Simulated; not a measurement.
# KCl, r2SCAN: a self-consistent calculation at fixed positions

Program: an electronic-structure code (development build), plane waves with its own PAW datasets. The cell matches entry 9003112 of the Crystallography Open Database, at 1.020 times its volume per atom.

## Input

Lengths are in Å, energies in eV and positions fractional. Keys for the starting density, mixing and convergence are left out.

```yaml
crystal:
  lattice:
    - [0.0, 3.16498112, 3.16498112]
    - [3.16498112, 0.0, 3.16498112]
    - [3.16498112, 3.16498112, 0.0]
  atoms:
    - { symbol: K, position: [0.0, 0.0, 0.0], spin: 0.5 }
    - { symbol: Cl, position: [0.5, 0.5, 0.5], spin: 0.5 }
kpoints:
  mp_grid: { grid: [5, 5, 5], shift: [0.0, 0.0, 0.0] }
magnetization:
  spin_polarized: true
scf:
  occupations: { method: fermi_dirac, width: 0.0396 }
hamiltonian:
  pseudopotentials: { kind: paw }
  xc: r2scan
basis:
  ecutwfc: 500
total_charge: -1.0
```

## Result

- Free energy: -2623.3537 eV per cell, -1311.6769 eV per atom (its zero depends on the PAW datasets)
- Energy extrapolated to zero smearing: -2623.3463 eV per cell
- Valence electrons: 17
- k-points at the start of the run: 10
- Spin: collinear
- Total spin moment of the cell: about 0.7 μB

Electrons near each atom are the smooth valence density's integral over a sphere (radii in Å: K 1.40, Cl 1.28). The spheres may overlap, only waves up to 11 Å⁻¹ are summed, and the values aren't ionic charges. The spin moments are the program's own, from other spheres that don't overlap.

| Atom | Electrons | Spin moment, μB |
|---|---|---|
| K 1 | 7.95 | 0.10 |
| Cl 2 | 6.31 | 0.08 |

Long-wave Fourier components of the smooth valence density, as its integral over the cell times exp(-iG·r), in electrons:

| h k l | d, Å | Re | Im |
|---|---|---|---|
| 0 0 1 | 3.655 | 1.38 | 0.00 |
| 0 1 0 | 3.655 | 1.38 | 0.00 |
| 1 0 0 | 3.655 | 1.38 | 0.00 |
| 1 1 1 | 3.655 | 1.38 | 0.00 |
| 0 1 1 | 3.165 | 8.99 | 0.00 |
| 1 0 1 | 3.165 | 8.99 | 0.00 |
| 1 1 0 | 3.165 | 8.99 | 0.00 |
| 1 2 1 | 2.238 | 5.58 | 0.00 |
| 2 1 1 | 2.238 | 5.58 | 0.00 |
| 0 1 -1 | 2.238 | 5.58 | 0.00 |
| 1 0 -1 | 2.238 | 5.58 | 0.00 |
| 1 1 2 | 2.238 | 5.58 | 0.00 |
| 1 -1 0 | 2.238 | 5.58 | 0.00 |
| 0 1 2 | 1.909 | 1.56 | 0.00 |

This state isn't known to be the ground state.
